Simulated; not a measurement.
# Li2S2Rb2, PBE: a self-consistent calculation at fixed positions

Program: an electronic-structure code (development build), plane waves with its own PAW datasets. The cell matches entry 7223669 of the Crystallography Open Database, at 1.050 times its volume per atom.

## Input

Lengths are in Å, energies in eV and positions fractional. Keys for the starting density, mixing and convergence are left out.

```yaml
crystal:
  lattice:
    - [4.496048, 0.0, 0.0]
    - [0.0, 4.496048, 0.0]
    - [0.0, 0.0, 7.373153]
  atoms:
    - { symbol: Li, position: [0.0, 0.0, 0.0] }
    - { symbol: Li, position: [0.5, 0.5, 0.0] }
    - { symbol: S, position: [0.0, 0.5, 0.1798] }
    - { symbol: S, position: [0.5, 0.0, 0.8202] }
    - { symbol: Rb, position: [0.0, 0.5, 0.6576] }
    - { symbol: Rb, position: [0.5, 0.0, 0.3424] }
kpoints:
  mp_grid: { grid: [4, 4, 3], shift: [0.0, 0.0, 0.0] }
magnetization:
  spin_polarized: false
scf:
  occupations: { method: fermi_dirac }
  lower_state_search: "off"
hamiltonian:
  pseudopotentials: { kind: paw }
  xc: pbe
basis:
  ecutwfc: 420
```

## Result

- Free energy: -8755.3588 eV per cell, -1459.2265 eV per atom (its zero depends on the PAW datasets)
- Energy extrapolated to zero smearing: -8755.3588 eV per cell
- Valence electrons: 36
- k-points at the start of the run: 12
- Spin: not polarised

Electrons near each atom are the smooth valence density's integral over a sphere (radii in Å: Li 1.40, S 1.32, Rb 1.40). The spheres may overlap, only waves up to 11 Å⁻¹ are summed, and the values aren't ionic charges.

| Atom | Electrons |
|---|---|
| Li 1 | 2.67 |
| Li 2 | 2.67 |
| S 3 | 5.29 |
| S 4 | 5.29 |
| Rb 5 | 7.47 |
| Rb 6 | 7.47 |

Long-wave Fourier components of the smooth valence density, as its integral over the cell times exp(-iG·r), in electrons:

| h k l | d, Å | Re | Im |
|---|---|---|---|
| 0 0 1 | 7.373 | 1.64 | 0.00 |
| 0 1 1 | 3.839 | 0.00 | -2.06 |
| 0 1 -1 | 3.839 | 0.00 | 2.06 |
| 1 0 1 | 3.839 | 0.00 | 2.06 |
| 1 0 -1 | 3.839 | 0.00 | -2.06 |
| 0 0 2 | 3.687 | -4.82 | 0.00 |
| 1 1 0 | 3.179 | -11.2 | 0.00 |
| 1 -1 0 | 3.179 | -11.2 | 0.00 |
| 1 1 1 | 2.919 | 5.97 | 0.00 |
| 1 1 -1 | 2.919 | 5.97 | 0.00 |
| 1 -1 1 | 2.919 | 5.97 | 0.00 |
| 1 -1 -1 | 2.919 | 5.97 | 0.00 |
| 0 1 2 | 2.851 | 0.00 | 10.9 |
| 0 1 -2 | 2.851 | 0.00 | -10.9 |

This state isn't known to be the ground state.
